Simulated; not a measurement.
# Al7C3ReN4, PBE: a self-consistent calculation at fixed positions

Program: an electronic-structure code (development build), plane waves with its own PAW datasets. The cell is a crystal's, with a point defect. It was generated, and needn't be a real material.

## Input

Lengths are in Å, energies in eV and positions fractional. Keys for the starting density, mixing and convergence are left out.

```yaml
crystal:
  lattice:
    - [3.182493, 0.05936, 0.003074]
    - [-1.539839, 2.8466, -0.017021]
    - [-0.016697, -2.01975, 18.626795]
  atoms:
    - { symbol: Al, position: [0.68503, 0.368935, 0.051375] }
    - { symbol: Al, position: [0.231695, 0.447731, 0.685125] }
    - { symbol: C, position: [0.201064, 0.373727, 0.568937] }
    - { symbol: Al, position: [0.9241, 0.880628, 0.81673] }
    - { symbol: Re, position: [0.075252, 0.14794, 0.180577] }
    - { symbol: "N", position: [0.711875, 0.45921, 0.16956] }
    - { symbol: Al, position: [0.835074, 0.706491, 0.557833] }
    - { symbol: C, position: [0.852123, 0.647763, 0.429917] }
    - { symbol: Al, position: [0.296406, 0.565354, 0.944181] }
    - { symbol: "N", position: [0.247857, 0.566111, 0.843092] }
    - { symbol: Al, position: [0.140017, 0.281414, 0.449435] }
    - { symbol: "N", position: [0.130279, 0.188175, 0.294025] }
    - { symbol: C, position: [0.02867, 0.009432, 0.005942] }
    - { symbol: "N", position: [0.902189, 0.751063, 0.702024] }
    - { symbol: Al, position: [0.778877, 0.545354, 0.325997] }
kpoints:
  mp_grid: { grid: [6, 6, 1], shift: [0.0, 0.5, 0.0] }
magnetization:
  spin_polarized: false
scf:
  occupations: { method: fermi_dirac, width: 0.0804 }
  lower_state_search: "off"
hamiltonian:
  pseudopotentials: { kind: paw }
  xc: pbe
total_charge: 2
basis:
  ecutwfc: 420
```

## Result

- Free energy: -16941.8522 eV per cell, -1129.4568 eV per atom (its zero depends on the PAW datasets)
- Energy extrapolated to zero smearing: -16941.7879 eV per cell
- Valence electrons: 66
- k-points at the start of the run: 18
- Spin: not polarised

Electrons near each atom are the smooth valence density's integral over a sphere (radii in Å: Al 1.40, C 1.06, Re 1.40, N 1.02). The spheres may overlap, only waves up to 11 Å⁻¹ are summed, and the values aren't ionic charges.

| Atom | Electrons |
|---|---|
| Al 1 | 2.54 |
| Al 2 | 3.10 |
| C 3 | 4.00 |
| Al 4 | 2.80 |
| Re 5 | 14.35 |
| N 6 | 5.34 |
| Al 7 | 3.08 |
| C 8 | 4.04 |
| Al 9 | 2.53 |
| N 10 | 5.02 |
| Al 11 | 3.10 |
| N 12 | 4.92 |
| C 13 | 3.88 |
| N 14 | 5.01 |
| Al 15 | 2.89 |

Long-wave Fourier components of the smooth valence density, as its integral over the cell times exp(-iG·r), in electrons:

| h k l | d, Å | Re | Im |
|---|---|---|---|
| 0 0 1 | 18.616 | 3.95 | -10.8 |
| 0 0 2 | 9.308 | -9.77 | -8.74 |
| 0 0 3 | 6.205 | -10.6 | 3.39 |
| 0 0 4 | 4.654 | -0.69 | 10.2 |
| 0 0 5 | 3.723 | 9.04 | 3.68 |
| 0 0 6 | 3.103 | 13.8 | -6.47 |
| 0 1 -1 | 2.873 | 16.3 | 2.48 |
| 0 1 0 | 2.856 | -2.34 | -5.14 |
| 1 0 0 | 2.823 | 16.1 | -4.82 |
| 0 1 -2 | 2.822 | 4.95 | 6.28 |
| 1 0 -1 | 2.814 | 0.46 | 3.23 |
| 0 1 1 | 2.777 | -8.81 | -7.78 |
| 1 0 1 | 2.769 | 1.32 | -6.85 |
| 1 0 -2 | 2.743 | -6.82 | 5.58 |

This state isn't known to be the ground state.
